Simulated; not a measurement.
# B4Rh4Lu4, r2SCAN +U: a self-consistent calculation at fixed positions

Program: an electronic-structure code (development build), plane waves with its own PAW datasets. The cell is a known structure type with other elements put in, at an estimated volume. It was generated, and needn't be a real material.

## Input

Lengths are in Å, energies in eV and positions fractional. Keys for the starting density, mixing and convergence are left out.

```yaml
crystal:
  lattice:
    - [6.305419, 0.0, 0.0]
    - [0.0, 3.946503, 0.0]
    - [0.0, 0.0, 7.01403]
  atoms:
    - { symbol: B, position: [0.788, 0.25, 0.607] }
    - { symbol: B, position: [0.712, 0.75, 0.107] }
    - { symbol: B, position: [0.288, 0.25, 0.893] }
    - { symbol: B, position: [0.212, 0.75, 0.393] }
    - { symbol: Rh, position: [0.155, 0.25, 0.561] }
    - { symbol: Rh, position: [0.345, 0.75, 0.061] }
    - { symbol: Rh, position: [0.655, 0.25, 0.939] }
    - { symbol: Rh, position: [0.845, 0.75, 0.439] }
    - { symbol: Lu, position: [0.506, 0.25, 0.301] }
    - { symbol: Lu, position: [0.994, 0.75, 0.801] }
    - { symbol: Lu, position: [0.006, 0.25, 0.199] }
    - { symbol: Lu, position: [0.494, 0.75, 0.699] }
kpoints:
  mp_grid: { grid: [3, 5, 3], shift: [0.0, 0.5, 0.5] }
magnetization:
  spin_polarized: false
scf:
  occupations: { method: fermi_dirac, width: 0.0175 }
  lower_state_search: "off"
hamiltonian:
  pseudopotentials: { kind: paw }
  xc: r2scan
  hubbard:
    projectors: all-electron-ortho-atomic
    sites: [{ species: Lu, l: f, u_eff: 3.25 }]
basis:
  ecutwfc: 500
```

## Result

- Free energy: -85269.1407 eV per cell, -7105.7617 eV per atom (its zero depends on the PAW datasets)
- Energy extrapolated to zero smearing: -85269.1348 eV per cell
- Valence electrons: 180
- k-points at the start of the run: 12
- Spin: not polarised

Electrons near each atom are the smooth valence density's integral over a sphere (radii in Å: B 1.15, Rh 1.40, Lu 1.40). The spheres may overlap, only waves up to 11 Å⁻¹ are summed, and the values aren't ionic charges.

| Atom | Electrons |
|---|---|
| B 1 | 2.65 |
| B 2 | 2.65 |
| B 3 | 2.65 |
| B 4 | 2.65 |
| Rh 5 | 16.55 |
| Rh 6 | 16.55 |
| Rh 7 | 16.55 |
| Rh 8 | 16.55 |
| Lu 9 | 23.08 |
| Lu 10 | 23.08 |
| Lu 11 | 23.08 |
| Lu 12 | 23.08 |

Eigenvalues of the Hubbard occupation matrices (for one spin):

- Lu 9 4f: 1.00 1.00 1.00 1.00 1.00 1.00 1.00
- Lu 10 4f: 1.00 1.00 1.00 1.00 1.00 1.00 1.00
- Lu 11 4f: 1.00 1.00 1.00 1.00 1.00 1.00 1.00
- Lu 12 4f: 1.00 1.00 1.00 1.00 1.00 1.00 1.00

Long-wave Fourier components of the smooth valence density, as its integral over the cell times exp(-iG·r), in electrons:

| h k l | d, Å | Re | Im |
|---|---|---|---|
| 1 0 1 | 4.689 | -4.30 | 0.00 |
| 1 0 -1 | 4.689 | -4.30 | 0.00 |
| 0 0 2 | 3.507 | -23.8 | 0.00 |
| 0 1 1 | 3.439 | -48.4 | 0.00 |
| 0 1 -1 | 3.439 | 48.4 | 0.00 |
| 2 0 0 | 3.153 | 48.8 | 0.00 |
| 1 0 2 | 3.065 | -21.3 | 0.00 |
| 1 0 -2 | 3.065 | 21.3 | 0.00 |
| 1 1 1 | 3.019 | 28.2 | 0.00 |
| 1 1 -1 | 3.019 | 28.2 | 0.00 |
| 1 -1 1 | 3.019 | -28.2 | 0.00 |
| 1 -1 -1 | 3.019 | -28.2 | 0.00 |
| 2 0 1 | 2.876 | 8.11 | 0.00 |
| 2 0 -1 | 2.876 | -8.11 | 0.00 |

This state isn't known to be the ground state.
